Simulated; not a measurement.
# Ba2YRh3S7, a composed functional: a self-consistent calculation at fixed positions

Program: an electronic-structure code (development build), plane waves with its own PAW datasets. The cell is a known structure type with other elements put in, at an estimated volume. It was generated, and needn't be a real material.

## Input

Lengths are in Å, energies in eV and positions fractional. Keys for the starting density, mixing and convergence are left out.

```yaml
crystal:
  lattice:
    - [4.39111353, 0.0, 0.0]
    - [0.0, 4.4697819, 0.0]
    - [0.0, 0.0, 13.39575307]
  atoms:
    - { symbol: Ba, position: [0.5, 0.5, 0.183] }
    - { symbol: Ba, position: [0.5, 0.5, 0.817] }
    - { symbol: "Y", position: [0.5, 0.5, 0.5] }
    - { symbol: Rh, position: [0.0, 0.0, 0.0] }
    - { symbol: Rh, position: [0.0, 0.0, 0.3543] }
    - { symbol: Rh, position: [0.0, 0.0, 0.6457] }
    - { symbol: S, position: [0.0, 0.0, 0.1592] }
    - { symbol: S, position: [0.0, 0.0, 0.8408] }
    - { symbol: S, position: [0.5, 0.0, 0.3764] }
    - { symbol: S, position: [0.5, 0.0, 0.6236] }
    - { symbol: S, position: [0.0, 0.5, 0.3773] }
    - { symbol: S, position: [0.0, 0.5, 0.6227] }
    - { symbol: S, position: [0.0, 0.5, 0.0] }
kpoints:
  mp_grid: { grid: [4, 4, 2], shift: [0.0, 0.5, 0.5] }
magnetization:
  spin_polarized: false
scf:
  occupations: { method: fermi_dirac }
  lower_state_search: "off"
hamiltonian:
  pseudopotentials: { kind: paw }
  xc:
    exchange: { pbe: { weight: 1.0, kappa: 0.855, mu: 0.2161 } }
    correlation: pbesol
basis:
  ecutwfc: 420
```

## Result

- Free energy: -41343.0585 eV per cell, -3180.2353 eV per atom (its zero depends on the PAW datasets)
- Energy extrapolated to zero smearing: -41342.8775 eV per cell
- Valence electrons: 124
- k-points at the start of the run: 6
- Spin: not polarised

Electrons near each atom are the smooth valence density's integral over a sphere (radii in Å: Ba 1.40, Y 1.40, Rh 1.40, S 1.32). The spheres may overlap, only waves up to 11 Å⁻¹ are summed, and the values aren't ionic charges.

| Atom | Electrons |
|---|---|
| Ba 1 | 7.37 |
| Ba 2 | 7.37 |
| Y 3 | 8.96 |
| Rh 4 | 16.85 |
| Rh 5 | 16.70 |
| Rh 6 | 16.70 |
| S 7 | 5.59 |
| S 8 | 5.59 |
| S 9 | 5.74 |
| S 10 | 5.74 |
| S 11 | 5.69 |
| S 12 | 5.69 |
| S 13 | 5.59 |

Long-wave Fourier components of the smooth valence density, as its integral over the cell times exp(-iG·r), in electrons:

| h k l | d, Å | Re | Im |
|---|---|---|---|
| 0 0 1 | 13.396 | -10.9 | 0.00 |
| 0 0 2 | 6.698 | 7.57 | 0.00 |
| 0 1 0 | 4.470 | 25.8 | 0.00 |
| 0 0 3 | 4.465 | 27.2 | 0.00 |
| 1 0 0 | 4.391 | 34.0 | 0.00 |
| 0 1 1 | 4.240 | 0.22 | 0.00 |
| 0 1 -1 | 4.240 | 0.22 | 0.00 |
| 1 0 1 | 4.173 | 8.06 | 0.00 |
| 1 0 -1 | 4.173 | 8.06 | 0.00 |
| 0 1 2 | 3.718 | -0.74 | 0.00 |
| 0 1 -2 | 3.718 | -0.74 | 0.00 |
| 1 0 2 | 3.672 | 6.34 | 0.00 |
| 1 0 -2 | 3.672 | 6.34 | 0.00 |
| 0 0 4 | 3.349 | -17.1 | 0.00 |

This state isn't known to be the ground state.
